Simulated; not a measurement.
# Ta2Er2O8H, PBE: a self-consistent calculation at fixed positions

Program: an electronic-structure code (development build), plane waves with its own PAW datasets. The cell is a crystal's, with a point defect. It was generated, and needn't be a real material.

## Input

Lengths are in Å, energies in eV and positions fractional. Keys for the starting density, mixing and convergence are left out.

```yaml
crystal:
  lattice:
    - [5.463527, -0.107334, -0.001192]
    - [-0.110438, 5.58746, 0.107261]
    - [-0.592288, 0.11154, 5.181497]
  atoms:
    - { symbol: Ta, position: [0.259799, 0.300762, 0.998672] }
    - { symbol: Ta, position: [0.760713, 0.705735, 0.995615] }
    - { symbol: Er, position: [0.246293, 0.775391, 0.48614] }
    - { symbol: Er, position: [0.749413, 0.234224, 0.498356] }
    - { symbol: O, position: [0.497333, 0.436585, 0.265946] }
    - { symbol: O, position: [0.998779, 0.42896, 0.712444] }
    - { symbol: O, position: [0.508136, 0.565464, 0.726583] }
    - { symbol: O, position: [0.987553, 0.556438, 0.27193] }
    - { symbol: O, position: [0.096454, 0.08721, 0.236494] }
    - { symbol: O, position: [0.403543, 0.089398, 0.745393] }
    - { symbol: O, position: [0.909476, 0.917901, 0.743097] }
    - { symbol: O, position: [0.593082, 0.920656, 0.254676] }
    - { symbol: H, position: [0.278821, 0.2294, 0.454078] }
kpoints:
  mp_grid: { grid: [4, 3, 4], shift: [0.0, 0.0, 0.0] }
magnetization:
  spin_polarized: false
scf:
  occupations: { method: fermi_dirac }
  lower_state_search: "off"
hamiltonian:
  pseudopotentials: { kind: paw }
  xc: pbe
basis:
  ecutwfc: 420
```

## Result

- Free energy: -48602.2488 eV per cell, -3738.6345 eV per atom (its zero depends on the PAW datasets)
- Energy extrapolated to zero smearing: -48601.6265 eV per cell
- Valence electrons: 119
- k-points at the start of the run: 26
- Spin: not polarised

Electrons near each atom are the smooth valence density's integral over a sphere (radii in Å: Ta 1.40, Er 1.40, O 0.95, H 0.66). The spheres may overlap, only waves up to 11 Å⁻¹ are summed, and the values aren't ionic charges.

| Atom | Electrons |
|---|---|
| Ta 1 | 11.38 |
| Ta 2 | 11.31 |
| Er 3 | 20.21 |
| Er 4 | 20.38 |
| O 5 | 5.76 |
| O 6 | 5.74 |
| O 7 | 5.72 |
| O 8 | 5.76 |
| O 9 | 5.69 |
| O 10 | 5.63 |
| O 11 | 5.68 |
| O 12 | 5.62 |
| H 13 | 0.44 |

Long-wave Fourier components of the smooth valence density, as its integral over the cell times exp(-iG·r), in electrons:

| h k l | d, Å | Re | Im |
|---|---|---|---|
| 0 1 0 | 5.581 | -2.16 | -1.59 |
| 1 0 0 | 5.426 | 0.28 | -0.27 |
| 0 0 1 | 5.178 | -21.9 | -1.74 |
| 1 0 -1 | 3.977 | 1.13 | -0.20 |
| 1 -1 0 | 3.960 | -10.8 | -2.59 |
| 0 1 1 | 3.871 | -5.44 | 0.57 |
| 1 1 0 | 3.824 | 10.9 | -0.18 |
| 0 1 -1 | 3.725 | -6.95 | 0.81 |
| 1 0 1 | 3.551 | -1.80 | 0.25 |
| 1 -1 -1 | 3.326 | 44.0 | -1.55 |
| 1 1 -1 | 3.158 | -40.6 | 2.35 |
| 1 1 1 | 3.001 | -40.3 | 0.49 |
| 1 -1 1 | 2.991 | 41.6 | 2.62 |
| 0 2 0 | 2.791 | -16.8 | 2.01 |

This state isn't known to be the ground state.
